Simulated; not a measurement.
# Mg2K2Sn2, r2SCAN with spin-orbit coupling: a self-consistent calculation at fixed positions

Program: an electronic-structure code (development build), plane waves with its own PAW datasets. The cell is a known structure type with other elements put in, at an estimated volume. It was generated, and needn't be a real material.

## Input

Lengths are in Å, energies in eV and positions fractional. Keys for the starting density, mixing and convergence are left out.

```yaml
crystal:
  lattice:
    - [4.808583, 0.0, 0.0]
    - [0.0, 4.808583, 0.0]
    - [0.0, 0.0, 8.196176]
  atoms:
    - { symbol: Mg, position: [0.0, 0.0, 0.0] }
    - { symbol: Mg, position: [0.5, 0.5, 0.0] }
    - { symbol: K, position: [0.5, 0.0, 0.6456] }
    - { symbol: K, position: [0.0, 0.5, 0.3544] }
    - { symbol: Sn, position: [0.5, 0.0, 0.2001] }
    - { symbol: Sn, position: [0.0, 0.5, 0.7999] }
kpoints:
  mp_grid: { grid: [4, 4, 3], shift: [0.0, 0.0, 0.5] }
magnetization:
  noncollinear: true
  spin_orbit: true
scf:
  occupations: { method: gaussian, width: 0.0114 }
hamiltonian:
  pseudopotentials: { kind: paw_fr }
  xc: r2scan
basis:
  ecutwfc: 500
```

## Result

- Free energy: -18995.0997 eV per cell, -3165.8499 eV per atom (its zero depends on the PAW datasets)
- Energy extrapolated to zero smearing: -18995.0993 eV per cell
- Valence electrons: 66
- k-points at the start of the run: 12
- Spin: spinor wavefunctions, with every site's spin moment under 0.01 μB

Electrons near each atom are the smooth valence density's integral over a sphere (radii in Å: Mg 1.40, K 1.40, Sn 1.40). The spheres may overlap, only waves up to 11 Å⁻¹ are summed, and the values aren't ionic charges.

| Atom | Electrons |
|---|---|
| Mg 1 | 8.89 |
| Mg 2 | 8.89 |
| K 3 | 7.84 |
| K 4 | 7.84 |
| Sn 5 | 12.30 |
| Sn 6 | 12.30 |

Long-wave Fourier components of the smooth valence density, as its integral over the cell times exp(-iG·r), in electrons:

| h k l | d, Å | Re | Im |
|---|---|---|---|
| 0 0 1 | 8.196 | 16.9 | 0.00 |
| 0 1 1 | 4.147 | 0.00 | -9.63 |
| 0 1 -1 | 4.147 | 0.00 | 9.63 |
| 1 0 1 | 4.147 | 0.00 | 9.63 |
| 1 0 -1 | 4.147 | 0.00 | -9.63 |
| 0 0 2 | 4.098 | -4.01 | 0.00 |
| 1 1 0 | 3.400 | -14.3 | 0.00 |
| 1 -1 0 | 3.400 | -14.3 | 0.00 |
| 1 1 1 | 3.141 | 15.6 | 0.00 |
| 1 1 -1 | 3.141 | 15.6 | 0.00 |
| 1 -1 1 | 3.141 | 15.6 | 0.00 |
| 1 -1 -1 | 3.141 | 15.6 | 0.00 |
| 0 1 2 | 3.119 | 0.00 | -20.0 |
| 0 1 -2 | 3.119 | 0.00 | 20.0 |

This state isn't known to be the ground state.
